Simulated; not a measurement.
# S2O8Zn2, RPBE: a self-consistent calculation at fixed positions

Program: an electronic-structure code (development build), plane waves with its own PAW datasets. The cell is strained, with displaced atoms. It was generated, and needn't be a real material.

## Input

Lengths are in Å, energies in eV and positions fractional. Keys for the starting density, mixing and convergence are left out.

```yaml
crystal:
  lattice:
    - [-3.555744, 7.090093, 3.523464]
    - [3.684263, -0.03691, 3.725804]
    - [3.600706, 3.544205, 0.046646]
  atoms:
    - { symbol: S, position: [0.997177, 0.007439, 4.0e-05] }
    - { symbol: S, position: [0.478443, 0.470425, 0.012241] }
    - { symbol: O, position: [0.438068, 0.294956, 0.901043] }
    - { symbol: O, position: [0.938618, 0.813106, 0.894824] }
    - { symbol: O, position: [0.440722, 0.310046, 0.353228] }
    - { symbol: O, position: [0.929979, 0.809812, 0.367533] }
    - { symbol: O, position: [0.180904, 0.060559, 0.888756] }
    - { symbol: O, position: [0.674595, 0.560249, 0.876037] }
    - { symbol: O, position: [0.435048, 0.797753, 0.86927] }
    - { symbol: O, position: [0.942322, 0.300752, 0.866795] }
    - { symbol: Zn, position: [0.372259, 0.122645, 0.751845] }
    - { symbol: Zn, position: [0.864657, 0.608826, 0.764344] }
kpoints:
  mp_grid: { grid: [3, 4, 5], shift: [0.0, 0.5, 0.5] }
magnetization:
  spin_polarized: false
scf:
  occupations: { method: fermi_dirac }
  lower_state_search: "off"
hamiltonian:
  pseudopotentials: { kind: paw }
  xc: rpbe
basis:
  ecutwfc: 420
```

## Result

- Free energy: -12999.5575 eV per cell, -1083.2965 eV per atom (its zero depends on the PAW datasets)
- Energy extrapolated to zero smearing: -12999.5575 eV per cell
- Valence electrons: 84
- k-points at the start of the run: 30
- Spin: not polarised

Electrons near each atom are the smooth valence density's integral over a sphere (radii in Å: S 1.32, O 0.95, Zn 1.40). The spheres may overlap, only waves up to 11 Å⁻¹ are summed, and the values aren't ionic charges.

| Atom | Electrons |
|---|---|
| S 1 | 9.69 |
| S 2 | 9.97 |
| O 3 | 6.28 |
| O 4 | 6.04 |
| O 5 | 6.22 |
| O 6 | 6.09 |
| O 7 | 6.17 |
| O 8 | 6.08 |
| O 9 | 5.98 |
| O 10 | 6.11 |
| Zn 11 | 15.39 |
| Zn 12 | 15.13 |

Long-wave Fourier components of the smooth valence density, as its integral over the cell times exp(-iG·r), in electrons:

| h k l | d, Å | Re | Im |
|---|---|---|---|
| 1 0 0 | 8.185 | -0.54 | -0.13 |
| 0 1 0 | 4.457 | -0.03 | -1.48 |
| 0 1 1 | 4.386 | 0.12 | -1.09 |
| 1 0 1 | 4.298 | -0.17 | -0.45 |
| 1 -1 0 | 4.246 | 22.1 | -33.5 |
| 1 1 1 | 4.189 | 25.2 | -30.5 |
| 0 0 1 | 4.119 | 24.2 | 31.8 |
| 2 0 0 | 4.093 | 20.6 | 33.7 |
| 1 1 0 | 3.649 | -11.6 | -1.03 |
| 1 -1 -1 | 3.608 | -8.28 | -0.50 |
| 2 0 1 | 3.554 | -9.23 | -0.03 |
| 2 -1 0 | 3.325 | 0.33 | 1.52 |
| 2 1 1 | 3.299 | 0.05 | 0.11 |
| 1 0 -1 | 3.269 | 0.37 | -0.80 |

This state isn't known to be the ground state.
